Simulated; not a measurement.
# Te8Cd2Al4Be, a composed functional: a self-consistent calculation at fixed positions

Program: an electronic-structure code (development build), plane waves with its own PAW datasets. The cell is a crystal's, with a point defect. It was generated, and needn't be a real material.

## Input

Lengths are in Å, energies in eV and positions fractional. Keys for the starting density, mixing and convergence are left out.

```yaml
crystal:
  lattice:
    - [-3.005884, 2.660096, 5.911879]
    - [5.816476, 0.210763, -0.199901]
    - [3.42741, 9.197344, -6.303518]
  atoms:
    - { symbol: Te, position: [0.327669, 0.369207, 0.089096] }
    - { symbol: Te, position: [0.831448, 0.367612, 0.576148] }
    - { symbol: Te, position: [0.165354, 0.132906, 0.420131] }
    - { symbol: Te, position: [0.684266, 0.095485, 0.930224] }
    - { symbol: Te, position: [0.022309, 0.862118, 0.796285] }
    - { symbol: Te, position: [0.578092, 0.828602, 0.315117] }
    - { symbol: Te, position: [0.463513, 0.636371, 0.691997] }
    - { symbol: Te, position: [0.950267, 0.581807, 0.219062] }
    - { symbol: Cd, position: [0.991417, 0.978094, 0.015209] }
    - { symbol: Cd, position: [0.475847, 0.98153, 0.499435] }
    - { symbol: Al, position: [0.13557, 0.238836, 0.633107] }
    - { symbol: Al, position: [0.600053, 0.205019, 0.119455] }
    - { symbol: Al, position: [0.23759, 0.479557, 0.225924] }
    - { symbol: Al, position: [0.774778, 0.529992, 0.741202] }
    - { symbol: Be, position: [0.634807, 0.587182, 0.898871] }
kpoints:
  mp_grid: { grid: [3, 4, 2], shift: [0.5, 0.5, 0.0] }
magnetization:
  spin_polarized: false
scf:
  occupations: { method: fermi_dirac, width: 0.1346 }
  lower_state_search: "off"
hamiltonian:
  pseudopotentials: { kind: paw }
  xc: { exchange: r2scan, correlation: pbe }
basis:
  ecutwfc: 500
```

## Result

- Free energy: -74744.3426 eV per cell, -4982.9562 eV per atom (its zero depends on the PAW datasets)
- Energy extrapolated to zero smearing: -74744.2693 eV per cell
- Valence electrons: 182
- k-points at the start of the run: 12
- Spin: not polarised

Electrons near each atom are the smooth valence density's integral over a sphere (radii in Å: Te 1.40, Cd 1.40, Al 1.40, Be 1.31). The spheres may overlap, only waves up to 11 Å⁻¹ are summed, and the values aren't ionic charges.

| Atom | Electrons |
|---|---|
| Te 1 | 14.51 |
| Te 2 | 14.34 |
| Te 3 | 14.31 |
| Te 4 | 14.30 |
| Te 5 | 14.58 |
| Te 6 | 14.24 |
| Te 7 | 14.49 |
| Te 8 | 14.34 |
| Cd 9 | 18.99 |
| Cd 10 | 18.99 |
| Al 11 | 2.31 |
| Al 12 | 2.14 |
| Al 13 | 2.75 |
| Al 14 | 2.77 |
| Be 15 | 1.68 |

Long-wave Fourier components of the smooth valence density, as its integral over the cell times exp(-iG·r), in electrons:

| h k l | d, Å | Re | Im |
|---|---|---|---|
| 0 0 1 | 10.840 | -2.61 | -2.79 |
| 1 0 0 | 6.359 | 2.44 | 5.45 |
| 1 0 -1 | 5.891 | 36.5 | 5.96 |
| 0 0 2 | 5.420 | 18.0 | -4.18 |
| 1 -1 -1 | 5.340 | 29.1 | -1.09 |
| 1 0 1 | 5.153 | 15.4 | 4.64 |
| 0 1 1 | 5.120 | -2.38 | 3.21 |
| 0 1 0 | 5.071 | 26.6 | 3.51 |
| 1 -1 0 | 4.986 | 6.94 | 6.02 |
| 1 -1 -2 | 4.616 | -2.79 | -1.00 |
| 1 0 -2 | 4.475 | 1.12 | -2.40 |
| 0 1 2 | 4.287 | 31.7 | 1.30 |
| 0 1 -1 | 4.202 | 6.06 | -4.71 |
| 1 -1 1 | 4.003 | 32.2 | -3.73 |

This state isn't known to be the ground state.
